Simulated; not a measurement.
# ZnO4C4H4, PBE: a self-consistent calculation at fixed positions

Program: an electronic-structure code (development build), plane waves with its own PAW datasets. The cell is a slab in vacuum. It was generated, and needn't be a real material.

## Input

Lengths are in Å, energies in eV and positions fractional. Keys for the starting density, mixing and convergence are left out.

```yaml
crystal:
  lattice:
    - [4.847189, 0.0, 0.0]
    - [1.141638, 4.707141, 0.0]
    - [0.0, 0.0, 22.43050473]
  atoms:
    - { symbol: Zn, position: [0.118402, 0.121754, 0.48795185] }
    - { symbol: O, position: [0.863261, 0.253649, 0.42170214] }
    - { symbol: O, position: [0.990853, 0.375221, 0.55405647] }
    - { symbol: C, position: [0.399492, 0.425115, 0.37894823] }
    - { symbol: C, position: [0.823911, 0.82874, 0.59806804] }
    - { symbol: H, position: [0.265813, 0.569194, 0.40064095] }
    - { symbol: H, position: [0.677158, 0.968905, 0.57664531] }
    - { symbol: H, position: [0.563277, 0.547197, 0.62105177] }
    - { symbol: H, position: [0.95816, 0.945253, 0.61997412] }
    - { symbol: C, position: [0.599894, 0.250445, 0.42457123] }
    - { symbol: C, position: [0.99537, 0.632968, 0.55182125] }
    - { symbol: O, position: [0.505739, 0.100647, 0.46226738] }
    - { symbol: O, position: [0.139235, 0.731206, 0.514835] }
kpoints:
  mp_grid: { grid: [4, 4, 1], shift: [0.0, 0.0, 0.0] }
magnetization:
  spin_polarized: false
scf:
  occupations: { method: methfessel_paxton, width: 0.0785 }
  lower_state_search: "off"
hamiltonian:
  pseudopotentials: { kind: paw }
  xc: pbe
efield:
  axis: 3
  dipole_correction: true
  amplitude: -0.077
basis:
  ecutwfc: 420
```

## Result

- Free energy: -6646.6712 eV per cell, -511.2824 eV per atom (its zero depends on the PAW datasets)
- Energy extrapolated to zero smearing: -6646.6712 eV per cell
- Valence electrons: 56
- k-points at the start of the run: 10
- Spin: not polarised

Electrons near each atom are the smooth valence density's integral over a sphere (radii in Å: Zn 1.40, O 0.95, C 1.06, H 0.66). The spheres may overlap, only waves up to 11 Å⁻¹ are summed, and the values aren't ionic charges.

| Atom | Electrons |
|---|---|
| Zn 1 | 11.85 |
| O 2 | 5.92 |
| O 3 | 5.99 |
| C 4 | 3.91 |
| C 5 | 4.35 |
| H 6 | 1.05 |
| H 7 | 1.01 |
| H 8 | 0.43 |
| H 9 | 0.87 |
| C 10 | 5.50 |
| C 11 | 5.68 |
| O 12 | 5.95 |
| O 13 | 5.99 |

Long-wave Fourier components of the smooth valence density, as its integral over the cell times exp(-iG·r), in electrons:

| h k l | d, Å | Re | Im |
|---|---|---|---|
| 0 0 1 | 22.430 | -50.9 | -2.33 |
| 0 0 2 | 11.215 | 37.8 | 3.69 |
| 0 0 3 | 7.477 | -21.9 | -3.71 |
| 0 0 4 | 5.608 | 8.63 | 2.80 |
| 1 0 0 | 4.711 | 13.3 | -2.99 |
| 0 1 0 | 4.707 | 3.66 | -12.3 |
| 1 0 1 | 4.610 | -15.0 | 9.36 |
| 1 0 -1 | 4.610 | -11.6 | -1.90 |
| 0 1 1 | 4.607 | -12.4 | 11.6 |
| 0 1 -1 | 4.607 | 3.55 | 11.3 |
| 0 0 5 | 4.486 | -0.90 | -1.70 |
| 1 0 2 | 4.343 | 14.8 | -15.3 |
| 1 0 -2 | 4.343 | 10.7 | 3.70 |
| 0 1 2 | 4.340 | 19.6 | -7.89 |

This state isn't known to be the ground state.
